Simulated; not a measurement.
# In4Ca4Au4, PBE: a self-consistent calculation at fixed positions

Program: an electronic-structure code (development build), plane waves with its own PAW datasets. The cell is disordered. It was generated, and needn't be a real material.

## Input

Lengths are in Å, energies in eV and positions fractional. Keys for the starting density, mixing and convergence are left out.

```yaml
crystal:
  lattice:
    - [8.008267, -0.358294, -0.209593]
    - [0.610407, 6.249364, 1.253234]
    - [-0.293184, -0.800607, 6.04751]
  atoms:
    - { symbol: In, position: [0.226696, 0.753752, 0.754985] }
    - { symbol: In, position: [0.212511, 0.483057, 0.140287] }
    - { symbol: In, position: [0.897306, 0.714372, 0.537175] }
    - { symbol: In, position: [0.162062, 0.8903, 0.303413] }
    - { symbol: Ca, position: [0.52932, 0.720632, 0.329446] }
    - { symbol: Ca, position: [0.857421, 0.715516, 0.033187] }
    - { symbol: Ca, position: [0.924847, 0.273233, 0.364579] }
    - { symbol: Ca, position: [0.035493, 0.149333, 0.881806] }
    - { symbol: Au, position: [0.546831, 0.545782, 0.805969] }
    - { symbol: Au, position: [0.672813, 0.159656, 0.000523] }
    - { symbol: Au, position: [0.27783, 0.355371, 0.588395] }
    - { symbol: Au, position: [0.573627, 0.164459, 0.469113] }
kpoints:
  mp_grid: { grid: [3, 3, 3], shift: [0.5, 0.5, 0.0] }
magnetization:
  spin_polarized: false
scf:
  occupations: { method: fermi_dirac }
  lower_state_search: "off"
hamiltonian:
  pseudopotentials: { kind: paw }
  xc: pbe
basis:
  ecutwfc: 420
```

## Result

- Free energy: -82257.7531 eV per cell, -6854.8128 eV per atom (its zero depends on the PAW datasets)
- Energy extrapolated to zero smearing: -82257.6641 eV per cell
- Valence electrons: 168
- k-points at the start of the run: 14
- Spin: not polarised

Electrons near each atom are the smooth valence density's integral over a sphere (radii in Å: In 1.40, Ca 1.40, Au 1.40). The spheres may overlap, only waves up to 11 Å⁻¹ are summed, and the values aren't ionic charges.

| Atom | Electrons |
|---|---|
| In 1 | 11.54 |
| In 2 | 11.55 |
| In 3 | 11.55 |
| In 4 | 11.61 |
| Ca 5 | 8.43 |
| Ca 6 | 8.54 |
| Ca 7 | 8.53 |
| Ca 8 | 8.53 |
| Au 9 | 17.80 |
| Au 10 | 17.74 |
| Au 11 | 17.84 |
| Au 12 | 17.71 |

Long-wave Fourier components of the smooth valence density, as its integral over the cell times exp(-iG·r), in electrons:

| h k l | d, Å | Re | Im |
|---|---|---|---|
| 1 0 0 | 7.990 | -10.3 | -4.22 |
| 0 1 0 | 6.383 | -13.2 | -7.81 |
| 0 0 1 | 6.080 | -10.4 | 6.22 |
| 1 1 0 | 5.115 | 16.7 | 28.6 |
| 1 0 -1 | 5.013 | 0.51 | 24.7 |
| 1 -1 0 | 4.868 | 0.87 | 1.27 |
| 1 0 1 | 4.681 | 8.68 | 2.47 |
| 0 1 1 | 4.552 | -1.29 | -11.1 |
| 0 1 -1 | 4.267 | 0.91 | 18.2 |
| 2 0 0 | 3.995 | -4.85 | -25.9 |
| 1 -1 -1 | 3.984 | -5.78 | -8.16 |
| 1 1 1 | 3.927 | 17.3 | 2.65 |
| 1 1 -1 | 3.902 | 17.1 | -15.9 |
| 1 -1 1 | 3.639 | -0.54 | 29.7 |

This state isn't known to be the ground state.
